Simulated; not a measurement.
# Te2S2Lu, a composed functional: a self-consistent calculation at fixed positions

Program: an electronic-structure code (development build), plane waves with its own PAW datasets. The cell is a crystal's, with a point defect. It was generated, and needn't be a real material.

## Input

Lengths are in Å, energies in eV and positions fractional. Keys for the starting density, mixing and convergence are left out.

```yaml
crystal:
  lattice:
    - [3.870695, -0.033628, 0.016602]
    - [-0.033628, 4.073358, 0.057577]
    - [0.036178, 0.125472, 8.845997]
  atoms:
    - { symbol: Te, position: [0.989241, 0.53023, 0.622073] }
    - { symbol: Te, position: [0.609057, 0.039967, 0.359903] }
    - { symbol: S, position: [0.05783, 0.02254, 0.008929] }
    - { symbol: S, position: [0.519186, 0.513838, 0.006077] }
    - { symbol: Lu, position: [0.522096, 0.004483, 0.702882] }
kpoints:
  mp_grid: { grid: [5, 5, 2], shift: [0.0, 0.0, 0.5] }
magnetization:
  spin_polarized: false
scf:
  occupations: { method: fermi_dirac }
  lower_state_search: "off"
hamiltonian:
  pseudopotentials: { kind: paw }
  xc: { exchange: { slater: 0.29, rpw86: 0.71 }, correlation: pbe }
basis:
  ecutwfc: 420
```

## Result

- Free energy: -30395.3327 eV per cell, -6079.0665 eV per atom (its zero depends on the PAW datasets)
- Energy extrapolated to zero smearing: -30395.2695 eV per cell
- Valence electrons: 69
- k-points at the start of the run: 25
- Spin: not polarised

Electrons near each atom are the smooth valence density's integral over a sphere (radii in Å: Te 1.40, S 1.32, Lu 1.40). The spheres may overlap, only waves up to 11 Å⁻¹ are summed, and the values aren't ionic charges.

| Atom | Electrons |
|---|---|
| Te 1 | 14.26 |
| Te 2 | 13.88 |
| S 3 | 4.91 |
| S 4 | 4.90 |
| Lu 5 | 22.91 |

Long-wave Fourier components of the smooth valence density, as its integral over the cell times exp(-iG·r), in electrons:

| h k l | d, Å | Re | Im |
|---|---|---|---|
| 0 0 1 | 8.843 | -16.2 | 20.9 |
| 0 0 2 | 4.421 | -10.8 | -12.5 |
| 0 1 0 | 4.072 | 19.5 | -1.41 |
| 1 0 0 | 3.870 | -16.8 | 9.75 |
| 0 1 1 | 3.739 | -7.72 | 2.68 |
| 0 1 -1 | 3.659 | -1.59 | -2.29 |
| 1 0 1 | 3.557 | 4.99 | -10.3 |
| 1 0 -1 | 3.534 | 0.73 | -2.31 |
| 0 1 2 | 3.038 | -12.5 | 9.26 |
| 0 1 -2 | 2.954 | -19.7 | -7.52 |
| 0 0 3 | 2.948 | 32.1 | -8.79 |
| 1 0 2 | 2.925 | 11.5 | -10.3 |
| 1 0 -2 | 2.900 | 18.9 | 3.16 |
| 1 -1 0 | 2.829 | -28.5 | 2.71 |

This state isn't known to be the ground state.
